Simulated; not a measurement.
# Ga2S8P2, r2SCAN with spin-orbit coupling: a self-consistent calculation at fixed positions

Program: an electronic-structure code (development build), plane waves with its own PAW datasets. The cell is a known structure type with other elements put in, at an estimated volume. It was generated, and needn't be a real material.

## Input

Lengths are in Å, energies in eV and positions fractional. Keys for the starting density, mixing and convergence are left out.

```yaml
crystal:
  lattice:
    - [5.5877, 0.0, 0.0]
    - [0.0, 5.647462, 0.0]
    - [0.0, 0.0, 9.014026]
  atoms:
    - { symbol: Ga, position: [0.5, 0.0, 0.5] }
    - { symbol: S, position: [0.2, 0.26, 0.125] }
    - { symbol: S, position: [0.8, 0.74, 0.125] }
    - { symbol: S, position: [0.2, 0.74, 0.875] }
    - { symbol: S, position: [0.8, 0.26, 0.875] }
    - { symbol: Ga, position: [0.0, 0.0, 0.0] }
    - { symbol: S, position: [0.74, 0.8, 0.63] }
    - { symbol: S, position: [0.26, 0.2, 0.63] }
    - { symbol: S, position: [0.74, 0.2, 0.37] }
    - { symbol: S, position: [0.26, 0.8, 0.37] }
    - { symbol: P, position: [0.0, 0.5, 0.0] }
    - { symbol: P, position: [0.0, 0.0, 0.5] }
kpoints:
  mp_grid: { grid: [3, 3, 2], shift: [0.0, 0.0, 0.5] }
magnetization:
  noncollinear: true
  spin_orbit: true
scf:
  occupations: { method: cold, width: 0.2637 }
hamiltonian:
  pseudopotentials: { kind: paw_fr }
  xc: r2scan
basis:
  ecutwfc: 500
```

## Result

- Free energy: -16341.5211 eV per cell, -1361.7934 eV per atom (its zero depends on the PAW datasets)
- Energy extrapolated to zero smearing: -16341.5211 eV per cell
- Valence electrons: 84
- k-points at the start of the run: 4
- Spin: spinor wavefunctions, with every site's spin moment under 0.01 μB

Electrons near each atom are the smooth valence density's integral over a sphere (radii in Å: Ga 1.40, S 1.32, P 1.39). The spheres may overlap, only waves up to 11 Å⁻¹ are summed, and the values aren't ionic charges.

| Atom | Electrons |
|---|---|
| Ga 1 | 13.21 |
| S 2 | 5.51 |
| S 3 | 5.51 |
| S 4 | 5.51 |
| S 5 | 5.51 |
| Ga 6 | 12.88 |
| S 7 | 5.46 |
| S 8 | 5.46 |
| S 9 | 5.46 |
| S 10 | 5.46 |
| P 11 | 5.41 |
| P 12 | 4.92 |

Long-wave Fourier components of the smooth valence density, as the integral over the cell of the density times exp(-iG·r), in electrons:

| h k l | d, Å | Re | Im |
|---|---|---|---|
| 0 0 1 | 9.014 | 0.51 | 0.00 |
| 0 1 0 | 5.647 | 27.4 | 0.00 |
| 1 0 0 | 5.588 | 11.8 | 0.00 |
| 0 1 1 | 4.786 | -10.7 | 0.00 |
| 0 1 -1 | 4.786 | -10.7 | 0.00 |
| 1 0 1 | 4.749 | 26.2 | 0.00 |
| 1 0 -1 | 4.749 | 26.2 | 0.00 |
| 0 0 2 | 4.507 | 26.6 | 0.00 |
| 1 1 0 | 3.972 | -0.65 | 0.00 |
| 1 -1 0 | 3.972 | -0.65 | 0.00 |
| 1 1 1 | 3.635 | 15.4 | -0.27 |
| 1 1 -1 | 3.635 | 15.4 | 0.27 |
| 1 -1 1 | 3.635 | 15.4 | 0.27 |
| 1 -1 -1 | 3.635 | 15.4 | -0.27 |

This state isn't known to be the ground state.
